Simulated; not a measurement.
# Cl4Se4Nb2, r2SCAN: a self-consistent calculation at fixed positions

Program: an electronic-structure code (development build), plane waves with its own PAW datasets. The cell is strained, with displaced atoms. It was generated, and needn't be a real material.

## Input

Lengths are in Å, energies in eV and positions fractional. Keys for the starting density, mixing and convergence are left out.

```yaml
crystal:
  lattice:
    - [6.319914, 0.023417, -0.041802]
    - [-3.134572, 5.44108, 0.060648]
    - [-2.667289, 1.740344, 6.417371]
  atoms:
    - { symbol: Cl, position: [0.592764, 0.359004, 0.208925] }
    - { symbol: Cl, position: [0.423835, 0.643865, 0.75434] }
    - { symbol: Se, position: [0.927747, 0.115634, 0.6596] }
    - { symbol: Se, position: [0.08344, 0.897401, 0.32883] }
    - { symbol: Cl, position: [0.172346, 0.51801, 0.234668] }
    - { symbol: Cl, position: [0.836152, 0.482763, 0.784581] }
    - { symbol: Se, position: [0.250423, 0.044411, 0.861045] }
    - { symbol: Se, position: [0.709432, 0.951869, 0.156559] }
    - { symbol: Nb, position: [0.130389, 0.230758, 0.012272] }
    - { symbol: Nb, position: [0.903531, 0.743294, 0.995381] }
kpoints:
  mp_grid: { grid: [4, 4, 3], shift: [0.5, 0.0, 0.5] }
magnetization:
  spin_polarized: false
scf:
  occupations: { method: fermi_dirac, width: 0.0218 }
  lower_state_search: "off"
hamiltonian:
  pseudopotentials: { kind: paw }
  xc: r2scan
basis:
  ecutwfc: 500
```

## Result

- Free energy: -35382.7182 eV per cell, -3538.2718 eV per atom (its zero depends on the PAW datasets)
- Energy extrapolated to zero smearing: -35382.7182 eV per cell
- Valence electrons: 118
- k-points at the start of the run: 24
- Spin: not polarised

Electrons near each atom are the smooth valence density's integral over a sphere (radii in Å: Cl 1.28, Se 1.40, Nb 1.40). The spheres may overlap, only waves up to 11 Å⁻¹ are summed, and the values aren't ionic charges.

| Atom | Electrons |
|---|---|
| Cl 1 | 6.30 |
| Cl 2 | 6.23 |
| Se 3 | 15.31 |
| Se 4 | 15.25 |
| Cl 5 | 6.29 |
| Cl 6 | 6.30 |
| Se 7 | 15.65 |
| Se 8 | 15.02 |
| Nb 9 | 11.59 |
| Nb 10 | 11.62 |

Long-wave Fourier components of the smooth valence density, as its integral over the cell times exp(-iG·r), in electrons:

| h k l | d, Å | Re | Im |
|---|---|---|---|
| 0 0 1 | 6.387 | 28.0 | -1.90 |
| 1 0 0 | 5.351 | 32.2 | -2.56 |
| 0 1 0 | 5.249 | 30.6 | -0.34 |
| 1 -1 -1 | 5.150 | 11.5 | -7.90 |
| 1 -1 0 | 4.859 | 23.3 | -1.81 |
| 0 1 1 | 4.732 | 15.9 | -1.94 |
| 1 0 -1 | 4.641 | -5.56 | -3.85 |
| 1 0 1 | 3.715 | 5.14 | 0.47 |
| 0 1 -1 | 3.604 | -8.78 | 1.53 |
| 1 -1 -2 | 3.490 | -33.2 | -5.07 |
| 1 -1 1 | 3.227 | 6.11 | -3.00 |
| 0 0 2 | 3.193 | -17.3 | -1.54 |
| 1 1 0 | 3.161 | 8.50 | -3.05 |
| 2 -1 -1 | 3.152 | 7.80 | -8.10 |

This state isn't known to be the ground state.
